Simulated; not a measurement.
# HgBr4SnRb2, Hartree-Fock: a self-consistent calculation at fixed positions

Program: an electronic-structure code (development build), plane waves with its own PAW datasets. The cell is a known structure type with other elements put in, at an estimated volume. It was generated, and needn't be a real material.

## Input

Lengths are in Å, energies in eV and positions fractional. Keys for the starting density, mixing and convergence are left out.

```yaml
crystal:
  lattice:
    - [-4.279997, 4.279997, 3.5901]
    - [4.279997, -4.279997, 3.5901]
    - [4.279997, 4.279997, -3.5901]
  atoms:
    - { symbol: Hg, position: [0.0, 0.0, 0.0] }
    - { symbol: Br, position: [0.4297, 0.4297, 0.3422] }
    - { symbol: Br, position: [0.5703, 0.9125, 0.0] }
    - { symbol: Br, position: [0.0875, 0.0875, 0.6578] }
    - { symbol: Br, position: [0.9125, 0.5703, 0.0] }
    - { symbol: Sn, position: [0.5, 0.5, 0.0] }
    - { symbol: Rb, position: [0.0, 0.5, 0.5] }
    - { symbol: Rb, position: [0.5, 0.0, 0.5] }
kpoints:
  mp_grid: { grid: [2, 2, 2], shift: [0, 0, 0] }
magnetization:
  spin_polarized: false
scf:
  occupations: { method: fermi_dirac }
hamiltonian:
  pseudopotentials: { kind: paw }
  xc: hf
basis:
  ecutwfc: 420
```

## Result

The hybrid ran on the mesh above. Its free energy and density were then corrected to a 3×3×3 mesh, by adding the change that a PBE run showed between the two meshes.

- Free energy: -37081.2098 eV per cell, -4635.1512 eV per atom (its zero depends on the PAW datasets)
- Valence electrons: 80
- k-points at the start of the run: 4
- Spin: not polarised

Electrons near each atom are the smooth valence density's integral over a sphere (radii in Å: Hg 1.40, Br 1.40, Sn 1.40, Rb 1.40). The spheres may overlap, only waves up to 11 Å⁻¹ are summed, and the values aren't ionic charges.

| Atom | Electrons |
|---|---|
| Hg 1 | 18.78 |
| Br 2 | 6.23 |
| Br 3 | 6.23 |
| Br 4 | 6.23 |
| Br 5 | 6.23 |
| Sn 6 | 12.00 |
| Rb 7 | 7.44 |
| Rb 8 | 7.44 |

Long-wave Fourier components of the smooth valence density, as its integral over the cell times exp(-iG·r), in electrons:

| h k l | d, Å | Re | Im |
|---|---|---|---|
| 0 0 1 | 6.053 | 20.6 | 0.00 |
| 1 -1 0 | 6.053 | 20.6 | 0.00 |
| 0 1 0 | 5.501 | 5.46 | 0.00 |
| 0 1 -1 | 5.501 | 5.46 | 0.00 |
| 1 0 0 | 5.501 | 5.46 | 0.00 |
| 1 0 -1 | 5.501 | 5.46 | 0.00 |
| 1 -1 1 | 4.280 | 27.2 | 0.00 |
| 1 -1 -1 | 4.280 | 27.2 | 0.00 |
| 1 1 -1 | 3.590 | 18.5 | 0.00 |
| 0 1 1 | 3.378 | 5.19 | 10.4 |
| 0 1 -2 | 3.378 | 5.19 | 10.4 |
| 1 0 1 | 3.378 | 5.19 | 10.4 |
| 1 0 -2 | 3.378 | 5.19 | 10.4 |
| 1 -2 0 | 3.378 | 5.19 | 10.4 |

This state isn't known to be the ground state.
